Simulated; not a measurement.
# N2Ag2O2C2, HSE06: a self-consistent calculation at fixed positions

Program: an electronic-structure code (development build), plane waves with its own PAW datasets. The cell is strained, with displaced atoms. It was generated, and needn't be a real material.

## Input

Lengths are in Å, energies in eV and positions fractional. Keys for the starting density, mixing and convergence are left out.

```yaml
crystal:
  lattice:
    - [5.40037, -0.245932, 0.003513]
    - [-0.286329, 6.151085, -0.041037]
    - [0.002193, -0.022, 3.481007]
  atoms:
    - { symbol: "N", position: [0.785969, 0.252403, 0.226424] }
    - { symbol: "N", position: [0.217393, 0.74706, 0.785459] }
    - { symbol: Ag, position: [0.999731, 0.997517, 0.010688] }
    - { symbol: Ag, position: [0.0012, 0.491449, 0.997896] }
    - { symbol: O, position: [0.381411, 0.250073, 0.452794] }
    - { symbol: O, position: [0.617488, 0.75411, 0.559899] }
    - { symbol: C, position: [0.583709, 0.25506, 0.320178] }
    - { symbol: C, position: [0.424567, 0.747878, 0.665545] }
kpoints:
  mp_grid: { grid: [2, 2, 4], shift: [0, 0, 0] }
magnetization:
  spin_polarized: false
scf:
  occupations: { method: fermi_dirac }
hamiltonian:
  pseudopotentials: { kind: paw }
  xc: hse06
basis:
  ecutwfc: 420
```

## Result

The hybrid ran on the mesh above. Its free energy and density were then corrected to a 4×3×5 mesh, by adding the change that a PBE run showed between the two meshes.

- Free energy: -17587.8383 eV per cell, -2198.4798 eV per atom (its zero depends on the PAW datasets)
- Valence electrons: 68
- k-points at the start of the run: 12
- Spin: not polarised

Electrons near each atom are the smooth valence density's integral over a sphere (radii in Å: N 1.02, Ag 1.40, O 0.95, C 1.06). The spheres may overlap, only waves up to 11 Å⁻¹ are summed, and the values aren't ionic charges.

| Atom | Electrons |
|---|---|
| N 1 | 5.62 |
| N 2 | 5.49 |
| Ag 3 | 18.00 |
| Ag 4 | 18.31 |
| O 5 | 6.03 |
| O 6 | 6.19 |
| C 7 | 5.85 |
| C 8 | 6.08 |

Long-wave Fourier components of the smooth valence density, as its integral over the cell times exp(-iG·r), in electrons:

| h k l | d, Å | Re | Im |
|---|---|---|---|
| 0 1 0 | 6.131 | -0.15 | -0.66 |
| 1 0 0 | 5.383 | 21.3 | -0.05 |
| 1 -1 0 | 4.243 | -3.86 | 0.95 |
| 1 1 0 | 3.873 | 3.59 | -0.50 |
| 0 0 1 | 3.481 | 17.8 | -0.53 |
| 0 2 0 | 3.066 | 5.29 | 2.08 |
| 0 1 -1 | 3.044 | 13.4 | 0.67 |
| 0 1 1 | 3.010 | -13.5 | -1.23 |
| 1 0 1 | 2.924 | 39.1 | -1.16 |
| 1 0 -1 | 2.922 | 26.5 | 0.79 |
| 1 -2 0 | 2.776 | 32.5 | -1.55 |
| 1 -1 1 | 2.703 | -9.26 | -0.26 |
| 2 0 0 | 2.692 | 20.1 | -0.10 |
| 1 -1 -1 | 2.679 | -1.76 | 1.02 |

This state isn't known to be the ground state.
